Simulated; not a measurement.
# Co3O3B, PBEsol: a self-consistent calculation at fixed positions

Program: an electronic-structure code (development build), plane waves with its own PAW datasets. The cell is a known structure type with other elements put in, at an estimated volume. It was generated, and needn't be a real material.

## Input

Lengths are in Å, energies in eV and positions fractional. Keys for the starting density, mixing and convergence are left out.

```yaml
crystal:
  lattice:
    - [2.86016732, 0.0, 0.0]
    - [0.0, 2.89743009, 0.0]
    - [0.0, 0.0, 7.1201371]
  atoms:
    - { symbol: Co, position: [0.0, 0.0, 0.0], spin: 3, spin_axis: [1.0, 0.0, 0.0] }
    - { symbol: Co, position: [0.5, 0.5, 0.267], spin: 3, spin_axis: [-0.5, 0.86602, 0.0] }
    - { symbol: Co, position: [0.5, 0.5, 0.733], spin: 3, spin_axis: [-0.49999, -0.86603, 0.0] }
    - { symbol: O, position: [0.5, 0.5, 0.0] }
    - { symbol: O, position: [0.0, 0.0, 0.3263] }
    - { symbol: O, position: [0.0, 0.0, 0.6737] }
    - { symbol: B, position: [0.0, 0.0, 0.5] }
kpoints:
  mp_grid: { grid: [6, 6, 3], shift: [0.0, 0.0, 0.0] }
magnetization:
  noncollinear: true
  spin_orbit: false
scf:
  occupations: { method: fermi_dirac }
hamiltonian:
  pseudopotentials: { kind: paw }
  xc: pbesol
basis:
  ecutwfc: 420
```

## Result

- Free energy: -17107.4631 eV per cell, -2443.9233 eV per atom (its zero depends on the PAW datasets)
- Energy extrapolated to zero smearing: -17107.3580 eV per cell
- Valence electrons: 72
- k-points at the start of the run: 32
- Spin: spinor wavefunctions
- Total spin moment of the cell: about (-6.1, 0.5, 0.0) μB

Electrons near each atom are the smooth valence density's integral over a sphere (radii in Å: Co 1.39, O 0.95, B 1.15). The spheres may overlap, only waves up to 11 Å⁻¹ are summed, and the values aren't ionic charges. The spin moments are the program's own, under a smooth weight round each atom that overlaps its neighbours', so an atom can show some of a neighbour's spin and they needn't add up to the total.

| Atom | Electrons | Spin moment (x, y, z), μB |
|---|---|---|
| Co 1 | 16.85 | -2.05, 0.18, 0.00 |
| Co 2 | 17.06 | -1.80, 0.16, 0.00 |
| Co 3 | 17.06 | -1.80, 0.16, 0.00 |
| O 4 | 5.81 | -0.62, 0.05, 0.00 |
| O 5 | 6.03 | -0.27, 0.02, 0.00 |
| O 6 | 6.03 | -0.27, 0.02, 0.00 |
| B 7 | 5.68 | -0.04, 0.00, 0.00 |

Long-wave Fourier components of the smooth valence density, as its integral over the cell times exp(-iG·r), in electrons:

| h k l | d, Å | Re | Im |
|---|---|---|---|
| 0 0 1 | 7.120 | 10.5 | 0.00 |
| 0 0 2 | 3.560 | -12.0 | 0.00 |
| 0 1 0 | 2.897 | -7.01 | 0.00 |
| 1 0 0 | 2.860 | -6.98 | 0.00 |
| 0 1 1 | 2.684 | 5.56 | 0.00 |
| 0 1 -1 | 2.684 | 5.56 | 0.00 |
| 1 0 1 | 2.654 | 5.55 | 0.00 |
| 1 0 -1 | 2.654 | 5.55 | 0.00 |
| 0 0 3 | 2.373 | 28.0 | 0.00 |
| 0 1 2 | 2.247 | 24.5 | 0.00 |
| 0 1 -2 | 2.247 | 24.5 | 0.00 |
| 1 0 2 | 2.230 | 24.4 | 0.00 |
| 1 0 -2 | 2.230 | 24.4 | 0.00 |
| 1 1 0 | 2.035 | 39.2 | 0.00 |

This state isn't known to be the ground state.
